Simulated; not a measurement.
# Si4Dy2Ir4, r2SCAN: a self-consistent calculation at fixed positions

Program: an electronic-structure code (development build), plane waves with its own PAW datasets. The cell matches entry 1541047 of the Crystallography Open Database, at 0.986 times its volume per atom.

## Input

Lengths are in Å, energies in eV and positions fractional. Keys for the starting density, mixing and convergence are left out.

```yaml
crystal:
  lattice:
    - [0.0, 0.0, 9.86108877]
    - [4.02625457, 0.0, 0.0]
    - [0.0, 4.02625457, 0.0]
  atoms:
    - { symbol: Si, position: [0.375, 0.0, 0.0], spin: 0.0 }
    - { symbol: Si, position: [0.875, 0.5, 0.5], spin: 0.0 }
    - { symbol: Si, position: [0.125, 0.5, 0.5], spin: 0.0 }
    - { symbol: Si, position: [0.625, 0.0, 0.0], spin: 0.0 }
    - { symbol: Dy, position: [0.0, 0.0, 0.0], spin: 5.0 }
    - { symbol: Dy, position: [0.5, 0.5, 0.5], spin: -5.0 }
    - { symbol: Ir, position: [0.25, 0.0, 0.5], spin: 1.0 }
    - { symbol: Ir, position: [0.75, 0.5, 0.0], spin: -1.0 }
    - { symbol: Ir, position: [0.25, 0.5, 0.0], spin: 1.0 }
    - { symbol: Ir, position: [0.75, 0.0, 0.5], spin: -1.0 }
kpoints:
  mp_grid: { grid: [2, 5, 5], shift: [0.5, 0.5, 0.5] }
magnetization:
  spin_polarized: true
scf:
  occupations: { method: cold, width: 0.0452 }
hamiltonian:
  pseudopotentials: { kind: paw }
  xc: r2scan
basis:
  ecutwfc: 500
```

## Result

- Free energy: -71598.9899 eV per cell, -7159.8990 eV per atom (its zero depends on the PAW datasets)
- Energy extrapolated to zero smearing: -71598.9901 eV per cell
- Valence electrons: 124
- k-points at the start of the run: 25 (the crystal's symmetry wasn't imposed)
- Spin: collinear
- Total spin moment of the cell: about 0.0 μB

Electrons near each atom are the smooth valence density's integral over a sphere (radii in Å: Si 1.40, Dy 1.40, Ir 1.40). The spheres may overlap, only waves up to 11 Å⁻¹ are summed, and the values aren't ionic charges. The spin moments are the program's own, from other spheres that don't overlap.

| Atom | Electrons | Spin moment, μB |
|---|---|---|
| Si 1 | 4.22 | 0.00 |
| Si 2 | 4.22 | 0.00 |
| Si 3 | 4.22 | 0.00 |
| Si 4 | 4.22 | 0.00 |
| Dy 5 | 17.80 | 4.85 |
| Dy 6 | 17.80 | -4.85 |
| Ir 7 | 16.44 | 0.00 |
| Ir 8 | 16.44 | 0.00 |
| Ir 9 | 16.44 | 0.00 |
| Ir 10 | 16.44 | 0.00 |

Long-wave Fourier components of the smooth valence density, as its integral over the cell times exp(-iG·r), in electrons:

| h k l | d, Å | Re | Im |
|---|---|---|---|
| 2 0 0 | 4.931 | -22.6 | 0.00 |
| 1 0 1 | 3.728 | 23.8 | 0.00 |
| 1 0 -1 | 3.728 | 23.8 | 0.00 |
| 1 1 0 | 3.728 | 23.8 | 0.00 |
| 1 -1 0 | 3.728 | 23.8 | 0.00 |
| 0 1 1 | 2.847 | -10.2 | 0.00 |
| 0 1 -1 | 2.847 | -10.2 | 0.00 |
| 3 0 1 | 2.546 | 23.7 | 0.00 |
| 3 0 -1 | 2.546 | 23.7 | 0.00 |
| 3 1 0 | 2.546 | 23.7 | 0.00 |
| 3 -1 0 | 2.546 | 23.7 | 0.00 |
| 2 1 1 | 2.466 | 53.1 | 0.00 |
| 2 1 -1 | 2.466 | 53.1 | 0.00 |
| 2 -1 1 | 2.466 | 53.1 | 0.00 |

This state isn't known to be the ground state. An open f shell has many self-consistent states, and a run often ends in a higher one.
